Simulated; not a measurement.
# Lu4Sn8, r2SCAN: a self-consistent calculation at fixed positions

Program: an electronic-structure code (development build), plane waves with its own PAW datasets. The cell is a known structure type with other elements put in, at an estimated volume. It was generated, and needn't be a real material.

## Input

Lengths are in Å, energies in eV and positions fractional. Keys for the starting density, mixing and convergence are left out.

```yaml
crystal:
  lattice:
    - [0.0, 4.341578, 0.0]
    - [4.341578, 0.0, 0.0]
    - [2.170789, 2.170789, -15.917582]
  atoms:
    - { symbol: Lu, position: [0.4516, 0.2016, 0.5968] }
    - { symbol: Lu, position: [0.2016, 0.4516, 0.0968] }
    - { symbol: Lu, position: [0.5484, 0.7984, 0.4032] }
    - { symbol: Lu, position: [0.7984, 0.5484, 0.9032] }
    - { symbol: Sn, position: [0.2832, 0.0332, 0.9336] }
    - { symbol: Sn, position: [0.0332, 0.2832, 0.4336] }
    - { symbol: Sn, position: [0.7168, 0.9668, 0.0664] }
    - { symbol: Sn, position: [0.9668, 0.7168, 0.5664] }
    - { symbol: Sn, position: [0.625, 0.375, 0.25] }
    - { symbol: Sn, position: [0.375, 0.625, 0.75] }
    - { symbol: Sn, position: [0.875, 0.125, 0.75] }
    - { symbol: Sn, position: [0.125, 0.875, 0.25] }
kpoints:
  mp_grid: { grid: [4, 4, 2], shift: [0.5, 0.5, 0.0] }
magnetization:
  spin_polarized: false
scf:
  occupations: { method: methfessel_paxton, width: 0.0257 }
  lower_state_search: "off"
hamiltonian:
  pseudopotentials: { kind: paw }
  xc: r2scan
basis:
  ecutwfc: 500
```

## Result

- Free energy: -107289.9113 eV per cell, -8940.8259 eV per atom (its zero depends on the PAW datasets)
- Energy extrapolated to zero smearing: -107289.9108 eV per cell
- Valence electrons: 212
- k-points at the start of the run: 12
- Spin: not polarised

Electrons near each atom are the smooth valence density's integral over a sphere (radii in Å: Lu 1.40, Sn 1.40). The spheres may overlap, only waves up to 11 Å⁻¹ are summed, and the values aren't ionic charges.

| Atom | Electrons |
|---|---|
| Lu 1 | 22.85 |
| Lu 2 | 22.85 |
| Lu 3 | 22.85 |
| Lu 4 | 22.85 |
| Sn 5 | 12.34 |
| Sn 6 | 12.34 |
| Sn 7 | 12.34 |
| Sn 8 | 12.34 |
| Sn 9 | 12.29 |
| Sn 10 | 12.29 |
| Sn 11 | 12.27 |
| Sn 12 | 12.27 |

Long-wave Fourier components of the smooth valence density, as the integral over the cell of the density times exp(-iG·r), in electrons:

| h k l | d, Å | Re | Im |
|---|---|---|---|
| 0 0 2 | 7.959 | 15.7 | 0.00 |
| 0 1 0 | 4.302 | -10.5 | 0.00 |
| 0 1 1 | 4.302 | -10.5 | 0.00 |
| 1 0 0 | 4.302 | -10.5 | 0.00 |
| 1 0 1 | 4.302 | 10.5 | 0.00 |
| 0 1 2 | 4.018 | -27.3 | 0.00 |
| 0 1 -1 | 4.018 | -27.3 | 0.00 |
| 1 0 2 | 4.018 | -27.3 | 0.00 |
| 1 0 -1 | 4.018 | 27.3 | 0.00 |
| 0 0 4 | 3.979 | -23.8 | 0.00 |
| 0 1 3 | 3.587 | 28.9 | 0.00 |
| 0 1 -2 | 3.587 | 28.9 | 0.00 |
| 1 0 3 | 3.587 | -28.9 | 0.00 |
| 1 0 -2 | 3.587 | 28.9 | 0.00 |

This state isn't known to be the ground state.
